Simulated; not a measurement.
# Eu2In4P4, PBEsol: a self-consistent calculation at fixed positions

Program: an electronic-structure code (development build), plane waves with its own PAW datasets. The cell is a crystal's, with a point defect. It was generated, and needn't be a real material.

## Input

Lengths are in Å, energies in eV and positions fractional. Keys for the starting density, mixing and convergence are left out.

```yaml
crystal:
  lattice:
    - [3.974449, 0.02024, -0.03172]
    - [-1.969697, 3.665966, 0.004227]
    - [-0.136695, -0.057884, 17.490708]
  atoms:
    - { symbol: Eu, position: [0.001616, 0.019286, 0.999566] }
    - { symbol: Eu, position: [0.98413, 0.983376, 0.495313] }
    - { symbol: In, position: [0.692495, 0.349811, 0.175168] }
    - { symbol: In, position: [0.336507, 0.665875, 0.671946] }
    - { symbol: In, position: [0.701676, 0.357716, 0.325629] }
    - { symbol: P, position: [0.330657, 0.673848, 0.8276] }
    - { symbol: P, position: [0.36278, 0.737845, 0.106534] }
    - { symbol: In, position: [0.663608, 0.35219, 0.609279] }
    - { symbol: P, position: [0.33719, 0.698146, 0.393634] }
    - { symbol: P, position: [0.670325, 0.315606, 0.888477] }
kpoints:
  mp_grid: { grid: [5, 5, 1], shift: [0.5, 0.5, 0.5] }
magnetization:
  spin_polarized: false
scf:
  occupations: { method: fermi_dirac }
  lower_state_search: "off"
hamiltonian:
  pseudopotentials: { kind: paw }
  xc: pbesol
basis:
  ecutwfc: 420
```

## Result

- Free energy: -42379.5326 eV per cell, -4237.9533 eV per atom (its zero depends on the PAW datasets)
- Energy extrapolated to zero smearing: -42378.6267 eV per cell
- Valence electrons: 106
- k-points at the start of the run: 13
- Spin: not polarised

Electrons near each atom are the smooth valence density's integral over a sphere (radii in Å: Eu 1.40, In 1.40, P 1.39). The spheres may overlap, only waves up to 11 Å⁻¹ are summed, and the values aren't ionic charges.

| Atom | Electrons |
|---|---|
| Eu 1 | 14.74 |
| Eu 2 | 14.79 |
| In 3 | 11.52 |
| In 4 | 11.66 |
| In 5 | 11.53 |
| P 6 | 4.10 |
| P 7 | 4.49 |
| In 8 | 11.84 |
| P 9 | 4.52 |
| P 10 | 4.28 |

Long-wave Fourier components of the smooth valence density, as its integral over the cell times exp(-iG·r), in electrons:

| h k l | d, Å | Re | Im |
|---|---|---|---|
| 0 0 1 | 17.489 | -9.95 | -2.39 |
| 0 0 2 | 8.744 | 13.1 | -12.7 |
| 0 0 3 | 5.830 | 10.5 | 6.77 |
| 0 0 4 | 4.372 | -3.51 | 5.12 |
| 0 1 0 | 3.676 | -1.20 | -8.75 |
| 0 1 -1 | 3.602 | 17.3 | -2.30 |
| 0 1 1 | 3.593 | -6.20 | -0.36 |
| 1 0 0 | 3.510 | 2.21 | 13.4 |
| 0 0 5 | 3.498 | 2.28 | 0.02 |
| 1 -1 0 | 3.482 | -0.98 | -9.95 |
| 1 0 -1 | 3.453 | -10.3 | -0.80 |
| 1 0 1 | 3.430 | 17.7 | -4.60 |
| 1 -1 -1 | 3.422 | 14.9 | 0.77 |
| 1 -1 1 | 3.408 | -9.73 | 5.70 |

This state isn't known to be the ground state.
